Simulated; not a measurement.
# OHg, PBE: a self-consistent calculation at fixed positions

Program: an electronic-structure code (development build), plane waves with its own PAW datasets. The system is an isolated atom, molecule or cluster in a periodic box.

## Input

Lengths are in Å, energies in eV and positions fractional. Keys for the starting density, mixing and convergence are left out.

```yaml
crystal:
  lattice:
    - [9.128242, 0.0, 0.0]
    - [0.0, 10.197101, 0.0]
    - [0.0, 0.0, 11.044234]
  atoms:
    - { symbol: O, position: [0.181429, 0.18006, 0.277196] }
    - { symbol: Hg, position: [0.05803, 0.227533, 0.428114] }
kpoints:
  mp_grid: { grid: [1, 1, 1], shift: [0.0, 0.0, 0.0] }
magnetization:
  spin_polarized: false
scf:
  occupations: { method: fermi_dirac }
  lower_state_search: "off"
hamiltonian:
  pseudopotentials: { kind: paw }
  xc: pbe
basis:
  ecutwfc: 420
```

## Result

- Free energy: -14375.6579 eV per cell, -7187.8289 eV per atom (its zero depends on the PAW datasets)
- Energy extrapolated to zero smearing: -14375.5715 eV per cell
- Valence electrons: 26
- k-points at the start of the run: 1
- Spin: not polarised

Electrons near each atom are the smooth valence density's integral over a sphere (radii in Å: O 0.95, Hg 1.40). The spheres may overlap, only waves up to 11 Å⁻¹ are summed, and the values aren't ionic charges.

| Atom | Electrons |
|---|---|
| O 1 | 5.30 |
| Hg 2 | 18.44 |

Long-wave Fourier components of the smooth valence density, as its integral over the cell times exp(-iG·r), in electrons:

| h k l | d, Å | Re | Im |
|---|---|---|---|
| 0 0 1 | 11.044 | -18.0 | -14.4 |
| 0 1 0 | 10.197 | 5.27 | -24.2 |
| 1 0 0 | 9.128 | 19.9 | -12.2 |
| 0 1 1 | 7.492 | -15.9 | 13.4 |
| 0 1 -1 | 7.492 | 10.4 | 20.6 |
| 1 0 1 | 7.036 | -23.5 | -3.07 |
| 1 0 -1 | 7.036 | -7.31 | 16.5 |
| 1 1 0 | 6.801 | -7.75 | -21.8 |
| 1 -1 0 | 6.801 | 14.5 | 15.5 |
| 1 1 1 | 5.791 | -7.55 | 21.1 |
| 1 1 -1 | 5.791 | 15.7 | 10.5 |
| 1 -1 1 | 5.791 | -1.95 | -22.7 |
| 1 -1 -1 | 5.791 | -15.0 | -4.17 |
| 0 0 2 | 5.522 | 5.11 | 15.3 |

This state isn't known to be the ground state.
